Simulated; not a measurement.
# Hf, PBE: a self-consistent calculation at fixed positions

Program: an electronic-structure code (development build), plane waves with its own PAW datasets. The system is an isolated atom, molecule or cluster in a periodic box.

## Input

Lengths are in Å, energies in eV and positions fractional. Keys for the starting density, mixing and convergence are left out.

```yaml
crystal:
  lattice:
    - [10.118734, 0.0, 0.0]
    - [0.0, 10.118734, 0.0]
    - [0.0, 0.0, 10.118734]
  atoms:
    - { symbol: Hf, position: [0.5, 0.5, 0.5], spin: 2.0 }
kpoints:
  mp_grid: { grid: [1, 1, 1], shift: [0.0, 0.0, 0.0] }
magnetization:
  spin_polarized: true
scf:
  occupations: { method: fermi_dirac }
hamiltonian:
  pseudopotentials: { kind: paw }
  xc: pbe
basis:
  ecutwfc: 420
```

## Result

- Free energy: -15714.9887 eV per cell, -15714.9887 eV per atom (its zero depends on the PAW datasets)
- Energy extrapolated to zero smearing: -15714.9337 eV per cell
- Valence electrons: 26
- k-points at the start of the run: 1
- Spin: collinear
- Total spin moment of the cell: about 2.0 μB

Electrons near each atom are the smooth valence density's integral over a sphere (radii in Å: Hf 1.40). The spheres may overlap, only waves up to 11 Å⁻¹ are summed, and the values aren't ionic charges. The spin moments are the program's own, from other spheres that don't overlap.

| Atom | Electrons | Spin moment, μB |
|---|---|---|
| Hf 1 | 23.68 | 2.00 |

Long-wave Fourier components of the smooth valence density, as its integral over the cell times exp(-iG·r), in electrons:

| h k l | d, Å | Re | Im |
|---|---|---|---|
| 0 0 1 | 10.119 | -24.8 | 0.00 |
| 0 1 0 | 10.119 | -24.8 | 0.00 |
| 1 0 0 | 10.119 | -24.8 | 0.00 |
| 0 1 1 | 7.155 | 23.7 | 0.00 |
| 0 1 -1 | 7.155 | 23.7 | 0.00 |
| 1 0 1 | 7.155 | 23.7 | 0.00 |
| 1 0 -1 | 7.155 | 23.7 | 0.00 |
| 1 1 0 | 7.155 | 23.7 | 0.00 |
| 1 -1 0 | 7.155 | 23.7 | 0.00 |
| 1 1 1 | 5.842 | -22.8 | 0.00 |
| 1 1 -1 | 5.842 | -22.8 | 0.00 |
| 1 -1 1 | 5.842 | -22.8 | 0.00 |
| 1 -1 -1 | 5.842 | -22.8 | 0.00 |
| 0 0 2 | 5.059 | 22.0 | 0.00 |

This state isn't known to be the ground state.
